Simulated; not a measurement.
# S4Si4I4, r2SCAN: a self-consistent calculation at fixed positions

Program: an electronic-structure code (development build), plane waves with its own PAW datasets. The cell is a known structure type with other elements put in, then strained and with its atoms displaced. It was generated, and needn't be a real material.

## Input

Lengths are in Å, energies in eV and positions fractional. Keys for the starting density, mixing and convergence are left out.

```yaml
crystal:
  lattice:
    - [8.380032, -0.034495, 0.064769]
    - [-0.041013, 9.901296, -0.090716]
    - [0.031168, -0.036716, 3.963355]
  atoms:
    - { symbol: S, position: [0.836279, 0.05833, 0.295856] }
    - { symbol: S, position: [0.139465, 0.962199, 0.726571] }
    - { symbol: S, position: [0.330365, 0.434231, 0.22234] }
    - { symbol: S, position: [0.659129, 0.578388, 0.752408] }
    - { symbol: Si, position: [0.099693, 0.113247, 0.334445] }
    - { symbol: Si, position: [0.873759, 0.880186, 0.714149] }
    - { symbol: Si, position: [0.616027, 0.359025, 0.335553] }
    - { symbol: Si, position: [0.386442, 0.590251, 0.661538] }
    - { symbol: I, position: [0.524121, 0.823145, 0.263955] }
    - { symbol: I, position: [0.503113, 0.195179, 0.754837] }
    - { symbol: I, position: [0.997272, 0.687673, 0.23106] }
    - { symbol: I, position: [0.990742, 0.328627, 0.772174] }
kpoints:
  mp_grid: { grid: [2, 2, 5], shift: [0.0, 0.0, 0.5] }
magnetization:
  spin_polarized: false
scf:
  occupations: { method: fermi_dirac }
  lower_state_search: "off"
hamiltonian:
  pseudopotentials: { kind: paw }
  xc: r2scan
basis:
  ecutwfc: 500
```

## Result

- Free energy: -36289.8925 eV per cell, -3024.1577 eV per atom (its zero depends on the PAW datasets)
- Energy extrapolated to zero smearing: -36289.7400 eV per cell
- Valence electrons: 108
- k-points at the start of the run: 12
- Spin: not polarised

Electrons near each atom are the smooth valence density's integral over a sphere (radii in Å: S 1.32, Si 1.40, I 1.40). The spheres may overlap, only waves up to 11 Å⁻¹ are summed, and the values aren't ionic charges.

| Atom | Electrons |
|---|---|
| S 1 | 5.27 |
| S 2 | 5.33 |
| S 3 | 5.18 |
| S 4 | 5.13 |
| Si 5 | 3.14 |
| Si 6 | 2.87 |
| Si 7 | 2.86 |
| Si 8 | 2.93 |
| I 9 | 14.99 |
| I 10 | 15.11 |
| I 11 | 15.02 |
| I 12 | 15.02 |

Long-wave Fourier components of the smooth valence density, as its integral over the cell times exp(-iG·r), in electrons:

| h k l | d, Å | Re | Im |
|---|---|---|---|
| 0 1 0 | 9.900 | -0.57 | -0.97 |
| 1 0 0 | 8.379 | 0.94 | 4.65 |
| 1 -1 0 | 6.421 | -5.21 | 0.46 |
| 1 1 0 | 6.370 | -10.2 | 2.94 |
| 0 2 0 | 4.950 | -22.5 | 2.84 |
| 1 -2 0 | 4.277 | 0.35 | -2.96 |
| 1 2 0 | 4.247 | 5.03 | -3.85 |
| 2 0 0 | 4.189 | 44.9 | -2.97 |
| 0 0 1 | 3.962 | -1.57 | 0.32 |
| 2 -1 0 | 3.869 | -4.23 | -2.92 |
| 2 1 0 | 3.847 | 3.89 | -3.50 |
| 0 1 -1 | 3.702 | -37.5 | 1.16 |
| 0 1 1 | 3.656 | 30.7 | -3.05 |
| 1 0 1 | 3.604 | 3.37 | -0.69 |

This state isn't known to be the ground state.
